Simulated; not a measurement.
# Hg4Se4, r2SCAN: a self-consistent calculation at fixed positions

Program: an electronic-structure code (development build), plane waves with its own PAW datasets. The cell is strained, with displaced atoms. It was generated, and needn't be a real material.

## Input

Lengths are in Å, energies in eV and positions fractional. Keys for the starting density, mixing and convergence are left out.

```yaml
crystal:
  lattice:
    - [-3.110855, 5.977443, 3.072357]
    - [2.755556, -3.220352, 6.252675]
    - [2.999441, 3.039259, -0.212489]
  atoms:
    - { symbol: Hg, position: [0.026844, 0.981067, 0.986733] }
    - { symbol: Hg, position: [0.001454, 0.498211, 0.518835] }
    - { symbol: Hg, position: [0.503418, 0.742475, 0.749611] }
    - { symbol: Hg, position: [0.477822, 0.25325, 0.234657] }
    - { symbol: Se, position: [0.11233, 0.173775, 0.447464] }
    - { symbol: Se, position: [0.115615, 0.688685, 0.975442] }
    - { symbol: Se, position: [0.606374, 0.944415, 0.246478] }
    - { symbol: Se, position: [0.627449, 0.454399, 0.663797] }
kpoints:
  mp_grid: { grid: [3, 3, 5], shift: [0.0, 0.0, 0.0] }
magnetization:
  spin_polarized: false
scf:
  occupations: { method: fermi_dirac }
  lower_state_search: "off"
hamiltonian:
  pseudopotentials: { kind: paw }
  xc: r2scan
basis:
  ecutwfc: 500
```

## Result

- Free energy: -77225.0221 eV per cell, -9653.1278 eV per atom (its zero depends on the PAW datasets)
- Energy extrapolated to zero smearing: -77225.0158 eV per cell
- Valence electrons: 144
- k-points at the start of the run: 23
- Spin: not polarised

Electrons near each atom are the smooth valence density's integral over a sphere (radii in Å: Hg 1.40, Se 1.40). The spheres may overlap, only waves up to 11 Å⁻¹ are summed, and the values aren't ionic charges.

| Atom | Electrons |
|---|---|
| Hg 1 | 18.67 |
| Hg 2 | 18.61 |
| Hg 3 | 18.65 |
| Hg 4 | 18.57 |
| Se 5 | 15.10 |
| Se 6 | 15.18 |
| Se 7 | 15.00 |
| Se 8 | 15.11 |

Long-wave Fourier components of the smooth valence density, as the integral over the cell of the density times exp(-iG·r), in electrons:

| h k l | d, Å | Re | Im |
|---|---|---|---|
| 0 1 0 | 7.454 | -0.36 | 3.44 |
| 1 0 0 | 7.088 | 0.26 | -4.92 |
| 1 -1 0 | 5.526 | 2.73 | -5.72 |
| 1 1 0 | 4.819 | -1.16 | -3.81 |
| 0 0 1 | 4.125 | -4.32 | -0.92 |
| 1 0 1 | 4.027 | -0.47 | -4.09 |
| 1 -1 1 | 3.748 | -2.55 | -5.64 |
| 0 2 0 | 3.727 | 3.51 | -1.07 |
| 0 1 -1 | 3.689 | 52.0 | 48.8 |
| 2 0 0 | 3.544 | 60.7 | -49.0 |
| 0 1 1 | 3.534 | -1.97 | -1.17 |
| 1 -2 0 | 3.501 | 49.9 | 42.0 |
| 2 -1 0 | 3.384 | -4.56 | -7.25 |
| 1 1 1 | 3.369 | 58.1 | 48.0 |

This state isn't known to be the ground state.
